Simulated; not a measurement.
# ZnO2H2Br, r2SCAN: a self-consistent calculation at fixed positions

Program: an electronic-structure code (development build), plane waves with its own PAW datasets. The system is an isolated atom, molecule or cluster in a periodic box.

## Input

Lengths are in Å, energies in eV and positions fractional. Keys for the starting density, mixing and convergence are left out.

```yaml
crystal:
  lattice:
    - [16.141674, 0.0, 0.0]
    - [0.0, 16.141674, 0.0]
    - [0.0, 0.0, 16.141674]
  atoms:
    - { symbol: Zn, position: [0.5, 0.5, 0.5] }
    - { symbol: O, position: [0.616071124, 0.5, 0.5] }
    - { symbol: H, position: [0.641471216, 0.5, 0.554517269] }
    - { symbol: O, position: [0.441964438, 0.600520542, 0.5] }
    - { symbol: H, position: [0.429264392, 0.622517667, 0.554517269] }
    - { symbol: Br, position: [0.427917301, 0.375149103, 0.5] }
kpoints:
  mp_grid: { grid: [1, 1, 1], shift: [0.0, 0.0, 0.0] }
magnetization:
  spin_polarized: false
scf:
  occupations: { method: gaussian, width: 0.1123 }
  lower_state_search: "off"
hamiltonian:
  pseudopotentials: { kind: paw }
  xc: r2scan
basis:
  ecutwfc: 500
```

## Result

- Free energy: -7285.3322 eV per cell, -1214.2220 eV per atom (its zero depends on the PAW datasets)
- Energy extrapolated to zero smearing: -7285.2811 eV per cell
- Valence electrons: 33
- k-points at the start of the run: 1
- Spin: not polarised

Electrons near each atom are the smooth valence density's integral over a sphere (radii in Å: Zn 1.40, O 0.95, H 0.66, Br 1.40). The spheres may overlap, only waves up to 11 Å⁻¹ are summed, and the values aren't ionic charges.

| Atom | Electrons |
|---|---|
| Zn 1 | 11.67 |
| O 2 | 5.75 |
| H 3 | 1.04 |
| O 4 | 5.75 |
| H 5 | 1.04 |
| Br 6 | 6.01 |

Long-wave Fourier components of the smooth valence density, as its integral over the cell times exp(-iG·r), in electrons:

| h k l | d, Å | Re | Im |
|---|---|---|---|
| 0 0 1 | 16.142 | -32.3 | 0.48 |
| 0 1 0 | 16.142 | -29.0 | -0.65 |
| 1 0 0 | 16.142 | -29.3 | -0.82 |
| 0 1 1 | 11.414 | 28.3 | 0.16 |
| 0 1 -1 | 11.414 | 28.6 | 0.98 |
| 1 0 1 | 11.414 | 28.7 | 0.38 |
| 1 0 -1 | 11.414 | 28.9 | 1.13 |
| 1 1 0 | 11.414 | 25.2 | -0.23 |
| 1 -1 0 | 11.414 | 26.3 | -0.98 |
| 1 1 1 | 9.319 | -24.6 | 0.69 |
| 1 1 -1 | 9.319 | -25.0 | -0.06 |
| 1 -1 1 | 9.319 | -25.8 | 1.19 |
| 1 -1 -1 | 9.319 | -25.8 | 0.67 |
| 0 0 2 | 8.071 | 30.5 | -0.87 |

This state isn't known to be the ground state.
